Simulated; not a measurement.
# Au2Si2Hg, PBE: a self-consistent calculation at fixed positions

Program: an electronic-structure code (development build), plane waves with its own PAW datasets. The cell is a known structure type with other elements put in, then strained and with its atoms displaced. It was generated, and needn't be a real material.

## Input

Lengths are in Å, energies in eV and positions fractional. Keys for the starting density, mixing and convergence are left out.

```yaml
crystal:
  lattice:
    - [-0.01306, 4.14208, -0.064196]
    - [4.048531, -0.01306, 0.030076]
    - [1.982139, 2.140489, -4.954023]
  atoms:
    - { symbol: Au, position: [0.709607, 0.251736, 0.527026] }
    - { symbol: Au, position: [0.209642, 0.737704, 0.492658] }
    - { symbol: Si, position: [0.326222, 0.329403, 0.256448] }
    - { symbol: Si, position: [0.636411, 0.650075, 0.788898] }
    - { symbol: Hg, position: [0.020649, 0.990442, 0.996986] }
kpoints:
  mp_grid: { grid: [5, 5, 4], shift: [0.5, 0.0, 0.0] }
magnetization:
  spin_polarized: false
scf:
  occupations: { method: fermi_dirac, width: 0.0296 }
  lower_state_search: "off"
hamiltonian:
  pseudopotentials: { kind: paw }
  xc: pbe
basis:
  ecutwfc: 420
```

## Result

- Free energy: -41381.4593 eV per cell, -8276.2919 eV per atom (its zero depends on the PAW datasets)
- Energy extrapolated to zero smearing: -41381.4577 eV per cell
- Valence electrons: 66
- k-points at the start of the run: 51
- Spin: not polarised

Electrons near each atom are the smooth valence density's integral over a sphere (radii in Å: Au 1.40, Si 1.40, Hg 1.40). The spheres may overlap, only waves up to 11 Å⁻¹ are summed, and the values aren't ionic charges.

| Atom | Electrons |
|---|---|
| Au 1 | 18.24 |
| Au 2 | 18.32 |
| Si 3 | 3.96 |
| Si 4 | 3.86 |
| Hg 5 | 18.63 |

Long-wave Fourier components of the smooth valence density, as its integral over the cell times exp(-iG·r), in electrons:

| h k l | d, Å | Re | Im |
|---|---|---|---|
| 0 0 1 | 4.935 | -14.0 | 2.15 |
| 1 0 1 | 3.861 | 8.56 | -2.13 |
| 1 0 0 | 3.777 | 12.6 | -2.12 |
| 0 1 0 | 3.765 | 11.5 | 0.71 |
| 0 1 1 | 3.726 | 15.6 | 1.27 |
| 1 -1 0 | 2.903 | -8.25 | -7.17 |
| 1 1 1 | 2.886 | -8.00 | -5.53 |
| 1 0 2 | 2.615 | 15.8 | -0.51 |
| 0 1 -1 | 2.571 | 10.3 | 0.50 |
| 1 -1 1 | 2.538 | 30.0 | 1.29 |
| 1 0 -1 | 2.538 | 13.3 | -0.73 |
| 0 1 2 | 2.535 | 5.92 | 1.43 |
| 1 1 2 | 2.503 | 29.6 | 2.65 |
| 1 1 0 | 2.479 | 28.3 | 4.65 |

This state isn't known to be the ground state.
